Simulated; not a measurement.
# B4Fe4O12, PBE +U: a self-consistent calculation at fixed positions

Program: an electronic-structure code (development build), plane waves with its own PAW datasets. The cell matches entry 1511131 of the Crystallography Open Database, at 1.038 times its volume per atom.

## Input

Lengths are in Å, energies in eV and positions fractional. Keys for the starting density, mixing and convergence are left out.

```yaml
crystal:
  lattice:
    - [0.0, 2.70443327, 9.7835999]
    - [-2.34210997, -1.35221664, 9.7835999]
    - [2.34210997, -1.35221664, 9.7835999]
  atoms:
    - { symbol: B, position: [0.125, 0.125, 0.125] }
    - { symbol: B, position: [0.625, 0.625, 0.625] }
    - { symbol: B, position: [0.375, 0.375, 0.375] }
    - { symbol: B, position: [0.875, 0.875, 0.875] }
    - { symbol: Fe, position: [0.0, 0.0, 0.0], spin: 4.0 }
    - { symbol: Fe, position: [0.5, 0.5, 0.5], spin: 4.0 }
    - { symbol: Fe, position: [0.25, 0.25, 0.25], spin: -4.0 }
    - { symbol: Fe, position: [0.75, 0.75, 0.75], spin: -4.0 }
    - { symbol: O, position: [0.125, 0.8269, 0.4231] }
    - { symbol: O, position: [0.625, 0.3269, 0.9231] }
    - { symbol: O, position: [0.4231, 0.125, 0.8269] }
    - { symbol: O, position: [0.9231, 0.625, 0.3269] }
    - { symbol: O, position: [0.3269, 0.9231, 0.625] }
    - { symbol: O, position: [0.8269, 0.4231, 0.125] }
    - { symbol: O, position: [0.375, 0.6731, 0.0769] }
    - { symbol: O, position: [0.875, 0.1731, 0.5769] }
    - { symbol: O, position: [0.0769, 0.375, 0.6731] }
    - { symbol: O, position: [0.5769, 0.875, 0.1731] }
    - { symbol: O, position: [0.1731, 0.5769, 0.875] }
    - { symbol: O, position: [0.6731, 0.0769, 0.375] }
kpoints:
  mp_grid: { grid: [5, 5, 5], shift: [0.0, 0.0, 0.0] }
magnetization:
  spin_polarized: true
scf:
  occupations: { method: fermi_dirac }
hamiltonian:
  pseudopotentials: { kind: paw }
  xc: pbe
  hubbard:
    projectors: all-electron-ortho-atomic
    sites: [{ species: Fe, l: d, u_eff: 5.64 }]
basis:
  ecutwfc: 420
```

## Result

- Free energy: -25352.8902 eV per cell, -1267.6445 eV per atom (its zero depends on the PAW datasets)
- Energy extrapolated to zero smearing: -25352.8902 eV per cell
- Valence electrons: 148
- k-points at the start of the run: 23
- Spin: collinear
- Total spin moment of the cell: about 0.0 μB

Electrons near each atom are the smooth valence density's integral over a sphere (radii in Å: B 1.15, Fe 1.40, O 0.95). The spheres may overlap, only waves up to 11 Å⁻¹ are summed, and the values aren't ionic charges. The spin moments are the program's own, from other spheres that don't overlap.

| Atom | Electrons | Spin moment, μB |
|---|---|---|
| B 1 | 5.06 | 0.00 |
| B 2 | 5.06 | 0.00 |
| B 3 | 5.06 | 0.00 |
| B 4 | 5.06 | 0.00 |
| Fe 5 | 15.43 | 4.03 |
| Fe 6 | 15.43 | 4.03 |
| Fe 7 | 15.43 | -4.03 |
| Fe 8 | 15.43 | -4.03 |
| O 9 | 5.88 | 0.00 |
| O 10 | 5.88 | 0.00 |
| O 11 | 5.88 | 0.00 |
| O 12 | 5.88 | 0.00 |
| O 13 | 5.88 | 0.00 |
| O 14 | 5.88 | 0.00 |
| O 15 | 5.88 | 0.00 |
| O 16 | 5.88 | 0.00 |
| O 17 | 5.88 | 0.00 |
| O 18 | 5.88 | 0.00 |
| O 19 | 5.88 | 0.00 |
| O 20 | 5.88 | 0.00 |

Long-wave Fourier components of the smooth valence density, as its integral over the cell times exp(-iG·r), in electrons:

| h k l | d, Å | Re | Im |
|---|---|---|---|
| 1 2 1 | 3.550 | 34.2 | 0.00 |
| 2 1 1 | 3.550 | 34.2 | 0.00 |
| 1 1 2 | 3.550 | 34.2 | 0.00 |
| 2 3 3 | 2.721 | 52.6 | 0.00 |
| 3 3 2 | 2.721 | 52.6 | 0.00 |
| 3 2 3 | 2.721 | 52.6 | 0.00 |
| 4 4 4 | 2.446 | -10.5 | 0.00 |
| 1 0 -1 | 2.342 | 19.8 | 0.00 |
| 1 -1 0 | 2.342 | 19.8 | 0.00 |
| 0 1 -1 | 2.342 | 19.8 | 0.00 |
| 1 3 2 | 2.112 | -32.5 | 0.00 |
| 1 2 3 | 2.112 | 32.5 | 0.00 |
| 2 3 1 | 2.112 | 32.5 | 0.00 |
| 3 1 2 | 2.112 | 32.5 | 0.00 |

This state isn't known to be the ground state.
